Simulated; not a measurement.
# Pt2Si2, PBE: a self-consistent calculation at fixed positions

Program: an electronic-structure code (development build), plane waves with its own PAW datasets. The cell is a known structure type with other elements put in, at an estimated volume. It was generated, and needn't be a real material.

## Input

Lengths are in Å, energies in eV and positions fractional. Keys for the starting density, mixing and convergence are left out.

```yaml
crystal:
  lattice:
    - [1.870034, 3.238991, 0.0]
    - [-1.870034, 3.238991, 0.0]
    - [0.0, 0.0, 4.519714]
  atoms:
    - { symbol: Pt, position: [0.0, 0.0, 0.0] }
    - { symbol: Pt, position: [0.0, 0.0, 0.5] }
    - { symbol: Si, position: [0.33333, 0.33334, 0.25] }
    - { symbol: Si, position: [0.66666, 0.66667, 0.75] }
kpoints:
  mp_grid: { grid: [6, 6, 4], shift: [0.0, 0.0, 0.5] }
magnetization:
  spin_polarized: false
scf:
  occupations: { method: fermi_dirac }
  lower_state_search: "off"
hamiltonian:
  pseudopotentials: { kind: paw }
  xc: pbe
basis:
  ecutwfc: 420
```

## Result

- Free energy: -26316.3927 eV per cell, -6579.0982 eV per atom (its zero depends on the PAW datasets)
- Energy extrapolated to zero smearing: -26316.3695 eV per cell
- Valence electrons: 44
- k-points at the start of the run: 14
- Spin: not polarised

Electrons near each atom are the smooth valence density's integral over a sphere (radii in Å: Pt 1.40, Si 1.40). The spheres may overlap, only waves up to 11 Å⁻¹ are summed, and the values aren't ionic charges.

| Atom | Electrons |
|---|---|
| Pt 1 | 18.12 |
| Pt 2 | 18.12 |
| Si 3 | 4.02 |
| Si 4 | 4.02 |

Long-wave Fourier components of the smooth valence density, as the integral over the cell of the density times exp(-iG·r), in electrons:

| h k l | d, Å | Re | Im |
|---|---|---|---|
| 0 1 0 | 3.239 | 21.9 | 0.00 |
| 1 0 0 | 3.239 | 21.9 | 0.00 |
| 1 1 0 | 3.239 | 21.9 | 0.00 |
| 0 1 1 | 2.633 | -1.14 | 0.00 |
| 0 1 -1 | 2.633 | 1.14 | 0.00 |
| 1 0 1 | 2.633 | -1.14 | 0.00 |
| 1 0 -1 | 2.633 | 1.14 | 0.00 |
| 1 1 1 | 2.633 | 1.14 | 0.00 |
| 1 1 -1 | 2.633 | -1.14 | 0.00 |
| 0 0 2 | 2.260 | 14.9 | 0.00 |
| 1 2 0 | 1.870 | 11.0 | 0.00 |
| 1 -1 0 | 1.870 | 11.0 | 0.00 |
| 2 1 0 | 1.870 | 11.0 | 0.00 |
| 0 1 2 | 1.853 | 10.9 | 0.00 |

This state isn't known to be the ground state.
